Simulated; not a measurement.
# Co8B2Nd2, PBE: a self-consistent calculation at fixed positions

Program: an electronic-structure code (development build), plane waves with its own PAW datasets. The cell is strained, with displaced atoms. It was generated, and needn't be a real material.

## Input

Lengths are in Å, energies in eV and positions fractional. Keys for the starting density, mixing and convergence are left out.

```yaml
crystal:
  lattice:
    - [2.533839, 4.405616, 0.01142]
    - [-2.506008, 4.389548, -0.013278]
    - [0.033246, -0.001444, 6.720726]
  atoms:
    - { symbol: Co, position: [0.308821, 0.335813, 0.997735] }
    - { symbol: Co, position: [0.651853, 0.668845, 0.012542] }
    - { symbol: B, position: [0.330813, 0.307198, 0.500129] }
    - { symbol: B, position: [0.658501, 0.701626, 0.490684] }
    - { symbol: Co, position: [0.482544, 0.499898, 0.282519] }
    - { symbol: Co, position: [0.502931, 0.971453, 0.273055] }
    - { symbol: Co, position: [0.009968, 0.493112, 0.301165] }
    - { symbol: Co, position: [0.987036, 0.498331, 0.693977] }
    - { symbol: Co, position: [0.51882, 0.999523, 0.735933] }
    - { symbol: Co, position: [0.505637, 0.505242, 0.71306] }
    - { symbol: Nd, position: [0.008543, 0.977705, 0.003688] }
    - { symbol: Nd, position: [0.002046, 0.999772, 0.516014] }
kpoints:
  mp_grid: { grid: [4, 4, 3], shift: [0.5, 0.0, 0.5] }
magnetization:
  spin_polarized: false
scf:
  occupations: { method: fermi_dirac }
  lower_state_search: "off"
hamiltonian:
  pseudopotentials: { kind: paw }
  xc: pbe
basis:
  ecutwfc: 420
```

## Result

- Free energy: -55982.8440 eV per cell, -4665.2370 eV per atom (its zero depends on the PAW datasets)
- Energy extrapolated to zero smearing: -55982.2340 eV per cell
- Valence electrons: 170
- k-points at the start of the run: 24
- Spin: not polarised

Electrons near each atom are the smooth valence density's integral over a sphere (radii in Å: Co 1.39, B 1.15, Nd 1.40). The spheres may overlap, only waves up to 11 Å⁻¹ are summed, and the values aren't ionic charges.

| Atom | Electrons |
|---|---|
| Co 1 | 16.91 |
| Co 2 | 17.02 |
| B 3 | 3.15 |
| B 4 | 3.25 |
| Co 5 | 17.10 |
| Co 6 | 17.41 |
| Co 7 | 17.32 |
| Co 8 | 17.29 |
| Co 9 | 17.20 |
| Co 10 | 17.06 |
| Nd 11 | 11.67 |
| Nd 12 | 11.70 |

Long-wave Fourier components of the smooth valence density, as its integral over the cell times exp(-iG·r), in electrons:

| h k l | d, Å | Re | Im |
|---|---|---|---|
| 0 0 1 | 6.721 | 5.57 | -0.42 |
| 1 1 0 | 4.397 | -28.1 | -2.09 |
| 1 0 0 | 4.385 | -26.1 | -1.24 |
| 0 1 0 | 4.361 | -26.6 | 3.95 |
| 1 0 1 | 3.686 | -15.1 | -0.92 |
| 1 1 -1 | 3.680 | -4.61 | -1.32 |
| 1 1 1 | 3.679 | -6.85 | 0.76 |
| 0 1 -1 | 3.673 | -3.53 | -0.58 |
| 1 0 -1 | 3.658 | -6.96 | -3.13 |
| 0 1 1 | 3.643 | 2.01 | 2.66 |
| 0 0 2 | 3.360 | -26.2 | -3.21 |
| 1 0 2 | 2.678 | 28.3 | -4.59 |
| 0 1 -2 | 2.673 | 13.9 | -2.80 |
| 1 1 -2 | 2.671 | 19.8 | 2.07 |

This state isn't known to be the ground state.
